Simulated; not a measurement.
# Pd2LaOs3, PBE: a self-consistent calculation at fixed positions

Program: an electronic-structure code (development build), plane waves with its own PAW datasets. The cell is a known structure type with other elements put in, at an estimated volume. It was generated, and needn't be a real material.

## Input

Lengths are in Å, energies in eV and positions fractional. Keys for the starting density, mixing and convergence are left out.

```yaml
crystal:
  lattice:
    - [5.512747, 0.0, 0.0]
    - [-2.756373, 4.774182, 0.0]
    - [0.0, 0.0, 4.2302]
  atoms:
    - { symbol: Pd, position: [0.3333, 0.6667, 0.0] }
    - { symbol: Pd, position: [0.6666, 0.3333, 0.0] }
    - { symbol: La, position: [0.0, 0.0, 0.0] }
    - { symbol: Os, position: [0.5, 0.0, 0.5] }
    - { symbol: Os, position: [0.5, 0.5, 0.5] }
    - { symbol: Os, position: [0.0, 0.5, 0.5] }
kpoints:
  mp_grid: { grid: [4, 4, 4], shift: [0.0, 0.0, 0.0] }
magnetization:
  spin_polarized: false
scf:
  occupations: { method: fermi_dirac, width: 0.0305 }
  lower_state_search: "off"
hamiltonian:
  pseudopotentials: { kind: paw }
  xc: pbe
basis:
  ecutwfc: 420
```

## Result

- Free energy: -54348.8604 eV per cell, -9058.1434 eV per atom (its zero depends on the PAW datasets)
- Energy extrapolated to zero smearing: -54348.8494 eV per cell
- Valence electrons: 95
- k-points at the start of the run: 21
- Spin: not polarised

Electrons near each atom are the smooth valence density's integral over a sphere (radii in Å: Pd 1.40, La 1.40, Os 1.40). The spheres may overlap, only waves up to 11 Å⁻¹ are summed, and the values aren't ionic charges.

| Atom | Electrons |
|---|---|
| Pd 1 | 17.59 |
| Pd 2 | 17.59 |
| La 3 | 8.18 |
| Os 4 | 14.80 |
| Os 5 | 14.80 |
| Os 6 | 14.80 |

Long-wave Fourier components of the smooth valence density, as its integral over the cell times exp(-iG·r), in electrons:

| h k l | d, Å | Re | Im |
|---|---|---|---|
| 0 1 0 | 4.774 | -20.5 | 0.00 |
| 1 0 0 | 4.774 | -20.5 | 0.00 |
| 1 -1 0 | 4.774 | -20.5 | 0.00 |
| 0 0 1 | 4.230 | -0.62 | 0.00 |
| 0 1 1 | 3.166 | 1.74 | 0.00 |
| 0 1 -1 | 3.166 | 1.74 | 0.00 |
| 1 0 1 | 3.166 | 1.74 | 0.00 |
| 1 0 -1 | 3.166 | 1.74 | 0.00 |
| 1 -1 1 | 3.166 | 1.74 | 0.00 |
| 1 -1 -1 | 3.166 | 1.74 | 0.00 |
| 1 1 0 | 2.756 | 16.6 | 0.01 |
| 1 -2 0 | 2.756 | 16.6 | 0.01 |
| 2 -1 0 | 2.756 | 16.6 | 0.01 |
| 0 2 0 | 2.387 | 13.5 | 0.00 |

This state isn't known to be the ground state.
